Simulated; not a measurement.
# FeNiGe2, PBE: a self-consistent calculation at fixed positions

Program: an electronic-structure code (development build), plane waves with its own PAW datasets. The cell is a known structure type with other elements put in, then strained and with its atoms displaced. It was generated, and needn't be a real material.

## Input

Lengths are in Å, energies in eV and positions fractional. Keys for the starting density, mixing and convergence are left out.

```yaml
crystal:
  lattice:
    - [3.648766, -8.2e-05, -0.01693]
    - [-1.824454, 3.151888, 0.029074]
    - [-0.021474, 0.030183, 4.667633]
  atoms:
    - { symbol: Fe, position: [0.992835, 0.982062, 0.005219] }
    - { symbol: Ni, position: [0.988742, 0.004423, 0.520361] }
    - { symbol: Ge, position: [0.341209, 0.681005, 0.267832] }
    - { symbol: Ge, position: [0.674853, 0.369746, 0.726257] }
kpoints:
  mp_grid: { grid: [6, 6, 4], shift: [0.5, 0.0, 0.0] }
magnetization:
  spin_polarized: false
scf:
  occupations: { method: fermi_dirac }
  lower_state_search: "off"
hamiltonian:
  pseudopotentials: { kind: paw }
  xc: pbe
basis:
  ecutwfc: 420
```

## Result

- Free energy: -18909.9547 eV per cell, -4727.4887 eV per atom (its zero depends on the PAW datasets)
- Energy extrapolated to zero smearing: -18909.8870 eV per cell
- Valence electrons: 62
- k-points at the start of the run: 72
- Spin: not polarised

Electrons near each atom are the smooth valence density's integral over a sphere (radii in Å: Fe 1.40, Ni 1.38, Ge 1.40). The spheres may overlap, only waves up to 11 Å⁻¹ are summed, and the values aren't ionic charges.

| Atom | Electrons |
|---|---|
| Fe 1 | 16.21 |
| Ni 2 | 18.47 |
| Ge 3 | 13.28 |
| Ge 4 | 13.40 |

Long-wave Fourier components of the smooth valence density, as its integral over the cell times exp(-iG·r), in electrons:

| h k l | d, Å | Re | Im |
|---|---|---|---|
| 0 0 1 | 4.667 | -4.99 | 1.52 |
| 1 0 0 | 3.158 | 15.8 | 2.04 |
| 1 -1 0 | 3.158 | 17.0 | -0.40 |
| 0 1 0 | 3.152 | 14.7 | 2.74 |
| 1 -1 -1 | 2.633 | -16.6 | -4.59 |
| 0 1 1 | 2.628 | 13.7 | 0.60 |
| 1 0 -1 | 2.617 | 14.4 | -2.83 |
| 1 0 1 | 2.614 | -16.2 | 1.30 |
| 1 -1 1 | 2.598 | 14.4 | 1.45 |
| 0 1 -1 | 2.596 | -15.2 | 2.63 |
| 0 0 2 | 2.334 | 5.00 | -4.22 |
| 1 -1 -2 | 1.890 | 26.3 | 4.06 |
| 0 1 2 | 1.887 | 21.9 | -2.97 |
| 1 0 -2 | 1.878 | 20.7 | 3.73 |

This state isn't known to be the ground state.
